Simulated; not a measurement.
# Al12Zr4, a composed functional: a self-consistent calculation at fixed positions

Program: an electronic-structure code (development build), plane waves with its own PAW datasets. The cell is a slab in vacuum. It was generated, and needn't be a real material.

## Input

Lengths are in Å, energies in eV and positions fractional. Keys for the starting density, mixing and convergence are left out.

```yaml
crystal:
  lattice:
    - [4.125642, 0.0, 0.0]
    - [2.002968, -9.261431, 0.0]
    - [0.0, 0.0, 24.41369691]
  atoms:
    - { symbol: Al, position: [0.430751, 0.045269, 0.36371525] }
    - { symbol: Al, position: [0.489144, 0.128538, 0.51990988] }
    - { symbol: Al, position: [0.926846, 0.029379, 0.45216873] }
    - { symbol: Al, position: [0.989007, 0.124214, 0.6120024] }
    - { symbol: Al, position: [0.739096, 0.526696, 0.39898286] }
    - { symbol: Al, position: [0.749929, 0.606661, 0.56459824] }
    - { symbol: Al, position: [0.174013, 0.590425, 0.49107285] }
    - { symbol: Al, position: [0.250458, 0.665441, 0.65183479] }
    - { symbol: Al, position: [0.339767, 0.273184, 0.42841405] }
    - { symbol: Al, position: [0.369367, 0.364777, 0.57992357] }
    - { symbol: Al, position: [0.571367, 0.829207, 0.45612504] }
    - { symbol: Al, position: [0.593745, 0.88293, 0.63327776] }
    - { symbol: Zr, position: [0.118994, 0.800666, 0.38210564] }
    - { symbol: Zr, position: [0.105023, 0.87152, 0.55095609] }
    - { symbol: Zr, position: [0.857775, 0.233518, 0.34816521] }
    - { symbol: Zr, position: [0.781052, 0.321998, 0.50914176] }
kpoints:
  mp_grid: { grid: [5, 2, 1], shift: [0.5, 0.5, 0.0] }
magnetization:
  spin_polarized: false
scf:
  occupations: { method: fermi_dirac }
  lower_state_search: "off"
hamiltonian:
  pseudopotentials: { kind: paw }
  xc: { exchange: r2scan, correlation: pbesol }
efield:
  axis: 3
  dipole_correction: true
  amplitude: 0.226
basis:
  ecutwfc: 500
```

## Result

- Free energy: -23310.5111 eV per cell, -1456.9069 eV per atom (its zero depends on the PAW datasets)
- Energy extrapolated to zero smearing: -23310.3339 eV per cell
- Valence electrons: 84
- k-points at the start of the run: 5
- Spin: not polarised

Electrons near each atom are the smooth valence density's integral over a sphere (radii in Å: Al 1.40, Zr 1.40). The spheres may overlap, only waves up to 11 Å⁻¹ are summed, and the values aren't ionic charges.

| Atom | Electrons |
|---|---|
| Al 1 | 2.16 |
| Al 2 | 2.37 |
| Al 3 | 2.25 |
| Al 4 | 1.80 |
| Al 5 | 1.78 |
| Al 6 | 1.96 |
| Al 7 | 1.97 |
| Al 8 | 1.71 |
| Al 9 | 2.17 |
| Al 10 | 2.08 |
| Al 11 | 2.13 |
| Al 12 | 1.86 |
| Zr 13 | 9.92 |
| Zr 14 | 9.97 |
| Zr 15 | 9.94 |
| Zr 16 | 10.27 |

Long-wave Fourier components of the smooth valence density, as its integral over the cell times exp(-iG·r), in electrons:

| h k l | d, Å | Re | Im |
|---|---|---|---|
| 0 0 1 | 24.414 | -68.2 | -11.0 |
| 0 0 2 | 12.207 | 32.4 | 11.9 |
| 0 1 0 | 9.261 | 9.01 | -2.16 |
| 0 1 1 | 8.659 | -12.4 | -0.92 |
| 0 1 -1 | 8.659 | -0.65 | 3.51 |
| 0 0 3 | 8.138 | -1.00 | -1.34 |
| 0 1 2 | 7.378 | 6.31 | 1.68 |
| 0 1 -2 | 7.378 | -4.70 | -2.24 |
| 0 1 3 | 6.113 | 4.65 | 2.77 |
| 0 1 -3 | 6.113 | 4.03 | 1.20 |
| 0 0 4 | 6.103 | -10.1 | -13.2 |
| 0 1 4 | 5.096 | -11.2 | -10.9 |
| 0 1 -4 | 5.096 | -1.48 | -3.26 |
| 0 0 5 | 4.883 | 3.32 | 21.6 |

This state isn't known to be the ground state.
